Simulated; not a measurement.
# Ca2As2O6, revPBE0: a self-consistent calculation at fixed positions

Program: an electronic-structure code (development build), plane waves with its own PAW datasets. The cell is a known structure type with other elements put in, at an estimated volume. It was generated, and needn't be a real material.

## Input

Lengths are in Å, energies in eV and positions fractional. Keys for the starting density, mixing and convergence are left out.

```yaml
crystal:
  lattice:
    - [3.241556, 0.0, 0.0]
    - [1.620778, -5.106454, 0.0]
    - [0.0, 0.0, -7.544291]
  atoms:
    - { symbol: Ca, position: [0.25019, 0.49962, 0.75] }
    - { symbol: Ca, position: [0.74981, 0.50038, 0.25] }
    - { symbol: As, position: [0.0, 0.0, 0.0] }
    - { symbol: As, position: [0.0, 0.0, 0.5] }
    - { symbol: O, position: [0.92541, 0.14918, 0.75] }
    - { symbol: O, position: [0.07459, 0.85082, 0.25] }
    - { symbol: O, position: [0.62692, 0.74616, 0.94936] }
    - { symbol: O, position: [0.37308, 0.25384, 0.44936] }
    - { symbol: O, position: [0.37308, 0.25384, 0.05064] }
    - { symbol: O, position: [0.62692, 0.74616, 0.55064] }
kpoints:
  mp_grid: { grid: [4, 2, 2], shift: [0, 0, 0] }
magnetization:
  spin_polarized: false
scf:
  occupations: { method: fermi_dirac }
hamiltonian:
  pseudopotentials: { kind: paw }
  xc: revpbe0
basis:
  ecutwfc: 420
```

## Result

The hybrid ran on the mesh above. Its free energy and density were then corrected to a 6×4×3 mesh, by adding the change that a revPBE run showed between the two meshes.

- Free energy: -16771.3311 eV per cell, -1677.1331 eV per atom (its zero depends on the PAW datasets)
- Valence electrons: 86
- k-points at the start of the run: 12
- Spin: not polarised

Electrons near each atom are the smooth valence density's integral over a sphere (radii in Å: Ca 1.40, As 1.40, O 0.95). The spheres may overlap, only waves up to 11 Å⁻¹ are summed, and the values aren't ionic charges.

| Atom | Electrons |
|---|---|
| Ca 1 | 8.44 |
| Ca 2 | 8.44 |
| As 3 | 14.13 |
| As 4 | 14.13 |
| O 5 | 5.68 |
| O 6 | 5.68 |
| O 7 | 5.65 |
| O 8 | 5.65 |
| O 9 | 5.65 |
| O 10 | 5.65 |

Long-wave Fourier components of the smooth valence density, as its integral over the cell times exp(-iG·r), in electrons:

| h k l | d, Å | Re | Im |
|---|---|---|---|
| 0 1 0 | 5.106 | 15.5 | 0.00 |
| 0 1 1 | 4.229 | 1.98 | 0.00 |
| 0 1 -1 | 4.229 | -1.98 | 0.00 |
| 0 0 2 | 3.772 | 15.1 | 0.00 |
| 1 0 0 | 3.090 | 15.1 | 0.00 |
| 1 1 0 | 3.090 | 15.1 | 0.00 |
| 0 1 2 | 3.034 | 25.3 | 0.00 |
| 0 1 -2 | 3.034 | 25.3 | 0.00 |
| 1 0 1 | 2.859 | 2.90 | 0.00 |
| 1 0 -1 | 2.859 | -2.90 | 0.00 |
| 1 1 1 | 2.859 | -2.90 | 0.00 |
| 1 1 -1 | 2.859 | 2.90 | 0.00 |
| 0 2 0 | 2.553 | 9.00 | 0.00 |
| 0 2 1 | 2.418 | 7.40 | 0.00 |

This state isn't known to be the ground state.
